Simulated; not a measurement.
# Si4Hf4, a composed functional: a self-consistent calculation at fixed positions

Program: an electronic-structure code (development build), plane waves with its own PAW datasets. The cell is a slab in vacuum. It was generated, and needn't be a real material.

## Input

Lengths are in Å, energies in eV and positions fractional. Keys for the starting density, mixing and convergence are left out.

```yaml
crystal:
  lattice:
    - [3.840692, 0.0, 0.0]
    - [-1.848696, 3.34868, 0.0]
    - [0.0, 0.0, 19.835093]
  atoms:
    - { symbol: Si, position: [0.423412, 0.617094, 0.03314] }
    - { symbol: Si, position: [0.058134, 0.904317, 0.202565] }
    - { symbol: Si, position: [0.767092, 0.288629, 0.33489] }
    - { symbol: Si, position: [0.389222, 0.608533, 0.494506] }
    - { symbol: Hf, position: [0.733441, 0.247565, 0.125062] }
    - { symbol: Hf, position: [0.375911, 0.562897, 0.259218] }
    - { symbol: Hf, position: [0.996971, 0.951878, 0.403815] }
    - { symbol: Hf, position: [0.754702, 0.365494, 0.567888] }
kpoints:
  mp_grid: { grid: [5, 5, 1], shift: [0.0, 0.5, 0.0] }
magnetization:
  spin_polarized: false
scf:
  occupations: { method: fermi_dirac }
  lower_state_search: "off"
hamiltonian:
  pseudopotentials: { kind: paw }
  xc: { exchange: slater, correlation: vwn5 }
basis:
  ecutwfc: 420
```

## Result

- Free energy: -64343.9545 eV per cell, -8042.9943 eV per atom (its zero depends on the PAW datasets)
- Energy extrapolated to zero smearing: -64343.8448 eV per cell
- Valence electrons: 120
- k-points at the start of the run: 13
- Spin: not polarised

Electrons near each atom are the smooth valence density's integral over a sphere (radii in Å: Si 1.40, Hf 1.40). The spheres may overlap, only waves up to 11 Å⁻¹ are summed, and the values aren't ionic charges.

| Atom | Electrons |
|---|---|
| Si 1 | 2.85 |
| Si 2 | 3.87 |
| Si 3 | 3.82 |
| Si 4 | 3.54 |
| Hf 5 | 23.94 |
| Hf 6 | 24.32 |
| Hf 7 | 24.08 |
| Hf 8 | 23.84 |

Long-wave Fourier components of the smooth valence density, as its integral over the cell times exp(-iG·r), in electrons:

| h k l | d, Å | Re | Im |
|---|---|---|---|
| 0 0 1 | 19.835 | -28.8 | -55.8 |
| 0 0 2 | 9.918 | 2.57 | -17.4 |
| 0 0 3 | 6.612 | -13.8 | 6.00 |
| 0 0 4 | 4.959 | -16.1 | -13.5 |
| 0 0 5 | 3.967 | 10.8 | 9.45 |
| 1 0 0 | 3.362 | 3.25 | 23.6 |
| 0 1 0 | 3.349 | -12.7 | -18.4 |
| 1 0 1 | 3.315 | -22.7 | -0.76 |
| 1 0 -1 | 3.315 | -9.26 | -6.91 |
| 0 0 6 | 3.306 | -45.5 | 3.19 |
| 0 1 1 | 3.302 | 1.15 | -3.28 |
| 0 1 -1 | 3.302 | -4.07 | -5.80 |
| 1 -1 0 | 3.301 | -7.39 | -0.17 |
| 1 -1 1 | 3.256 | 2.74 | 2.64 |

This state isn't known to be the ground state.
